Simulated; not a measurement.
# Dy4Ge6Li4, r2SCAN: a self-consistent calculation at fixed positions

Program: an electronic-structure code (development build), plane waves with its own PAW datasets. The cell is a known structure type with other elements put in, at an estimated volume. It was generated, and needn't be a real material.

## Input

Lengths are in Å, energies in eV and positions fractional. Keys for the starting density, mixing and convergence are left out.

```yaml
crystal:
  lattice:
    - [4.27592642, 0.0, 0.0]
    - [2.1379637, -9.04379964, 0.0]
    - [0.0, 0.0, -6.68998626]
  atoms:
    - { symbol: Dy, position: [0.44795, 0.1041, 0.75] }
    - { symbol: Dy, position: [0.55205, 0.8959, 0.25] }
    - { symbol: Dy, position: [0.65767, 0.68466, 0.75] }
    - { symbol: Dy, position: [0.34233, 0.31534, 0.25] }
    - { symbol: Ge, position: [0.06202, 0.87596, 0.93314] }
    - { symbol: Ge, position: [0.93798, 0.12404, 0.43314] }
    - { symbol: Ge, position: [0.93798, 0.12404, 0.06686] }
    - { symbol: Ge, position: [0.06202, 0.87596, 0.56686] }
    - { symbol: Ge, position: [0.2798, 0.4404, 0.75] }
    - { symbol: Ge, position: [0.7202, 0.5596, 0.25] }
    - { symbol: Li, position: [0.1912, 0.6176, 0.4359] }
    - { symbol: Li, position: [0.8088, 0.3824, 0.9359] }
    - { symbol: Li, position: [0.8088, 0.3824, 0.5641] }
    - { symbol: Li, position: [0.1912, 0.6176, 0.0641] }
kpoints:
  mp_grid: { grid: [4, 2, 3], shift: [0.5, 0.5, 0.0] }
magnetization:
  spin_polarized: false
scf:
  occupations: { method: fermi_dirac }
hamiltonian:
  pseudopotentials: { kind: paw }
  xc: r2scan
basis:
  ecutwfc: 500
```

## Result

- Free energy: -69101.7164 eV per cell, -4935.8369 eV per atom (its zero depends on the PAW datasets)
- Energy extrapolated to zero smearing: -69101.1153 eV per cell
- Valence electrons: 176
- k-points at the start of the run: 12 (the crystal's symmetry wasn't imposed)
- Spin: not polarised

Electrons near each atom are the smooth valence density's integral over a sphere (radii in Å: Dy 1.40, Ge 1.40, Li 1.40). The spheres may overlap, only waves up to 11 Å⁻¹ are summed, and the values aren't ionic charges.

| Atom | Electrons |
|---|---|
| Dy 1 | 17.84 |
| Dy 2 | 17.84 |
| Dy 3 | 17.83 |
| Dy 4 | 17.83 |
| Ge 5 | 13.24 |
| Ge 6 | 13.24 |
| Ge 7 | 13.24 |
| Ge 8 | 13.24 |
| Ge 9 | 13.05 |
| Ge 10 | 13.05 |
| Li 11 | 3.11 |
| Li 12 | 3.11 |
| Li 13 | 3.11 |
| Li 14 | 3.11 |

Long-wave Fourier components of the smooth valence density, as its integral over the cell times exp(-iG·r), in electrons:

| h k l | d, Å | Re | Im |
|---|---|---|---|
| 0 1 0 | 9.044 | 19.5 | 0.00 |
| 0 1 1 | 5.378 | -12.8 | 0.00 |
| 0 1 -1 | 5.378 | 12.8 | 0.00 |
| 0 2 0 | 4.522 | 5.25 | 0.00 |
| 1 1 0 | 4.161 | -4.71 | 0.00 |
| 1 0 0 | 4.161 | -4.71 | 0.00 |
| 0 2 1 | 3.746 | 13.0 | 0.00 |
| 0 2 -1 | 3.746 | -13.0 | 0.00 |
| 1 1 1 | 3.534 | -10.1 | 0.00 |
| 1 1 -1 | 3.534 | 10.1 | 0.00 |
| 1 0 1 | 3.534 | 10.1 | 0.00 |
| 1 0 -1 | 3.534 | -10.1 | 0.00 |
| 1 2 0 | 3.488 | 32.2 | 0.00 |
| 1 -1 0 | 3.488 | 32.2 | 0.00 |

This state isn't known to be the ground state.
